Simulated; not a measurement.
# Ru2Ga2, a composed functional: a self-consistent calculation at fixed positions

Program: an electronic-structure code (development build), plane waves with its own PAW datasets. The cell is a known structure type with other elements put in, at an estimated volume. It was generated, and needn't be a real material.

## Input

Lengths are in Å, energies in eV and positions fractional. Keys for the starting density, mixing and convergence are left out.

```yaml
crystal:
  lattice:
    - [1.85555039, 3.21390644, 0.0]
    - [-1.85555039, 3.21390644, 0.0]
    - [0.0, 0.0, 5.24962346]
  atoms:
    - { symbol: Ru, position: [0.0, 0.0, 0.0] }
    - { symbol: Ru, position: [0.0, 0.0, 0.5] }
    - { symbol: Ga, position: [0.3333, 0.3334, 0.25] }
    - { symbol: Ga, position: [0.6666, 0.6667, 0.75] }
kpoints:
  mp_grid: { grid: [6, 6, 4], shift: [0.0, 0.0, 0.5] }
magnetization:
  spin_polarized: false
scf:
  occupations: { method: fermi_dirac }
  lower_state_search: "off"
hamiltonian:
  pseudopotentials: { kind: paw }
  xc: { exchange: slater, correlation: lda }
basis:
  ecutwfc: 420
```

## Result

- Free energy: -18929.4852 eV per cell, -4732.3713 eV per atom (its zero depends on the PAW datasets)
- Energy extrapolated to zero smearing: -18929.4034 eV per cell
- Valence electrons: 58
- k-points at the start of the run: 26
- Spin: not polarised

Electrons near each atom are the smooth valence density's integral over a sphere (radii in Å: Ru 1.40, Ga 1.40). The spheres may overlap, only waves up to 11 Å⁻¹ are summed, and the values aren't ionic charges.

| Atom | Electrons |
|---|---|
| Ru 1 | 15.33 |
| Ru 2 | 15.33 |
| Ga 3 | 12.53 |
| Ga 4 | 12.53 |

Long-wave Fourier components of the smooth valence density, as the integral over the cell of the density times exp(-iG·r), in electrons:

| h k l | d, Å | Re | Im |
|---|---|---|---|
| 0 1 0 | 3.214 | 11.1 | 0.00 |
| 1 0 0 | 3.214 | 11.1 | 0.00 |
| 1 1 0 | 3.214 | 11.1 | 0.00 |
| 0 1 1 | 2.741 | -14.9 | 0.00 |
| 0 1 -1 | 2.741 | 14.9 | 0.00 |
| 1 0 1 | 2.741 | -14.9 | 0.00 |
| 1 0 -1 | 2.741 | 14.9 | 0.00 |
| 1 1 1 | 2.741 | 14.9 | 0.00 |
| 1 1 -1 | 2.741 | -14.9 | 0.00 |
| 0 1 2 | 2.033 | 18.8 | 0.00 |
| 0 1 -2 | 2.033 | 18.8 | 0.00 |
| 1 0 2 | 2.033 | 18.8 | 0.00 |
| 1 0 -2 | 2.033 | 18.8 | 0.00 |
| 1 1 2 | 2.033 | 18.8 | 0.00 |

This state isn't known to be the ground state.
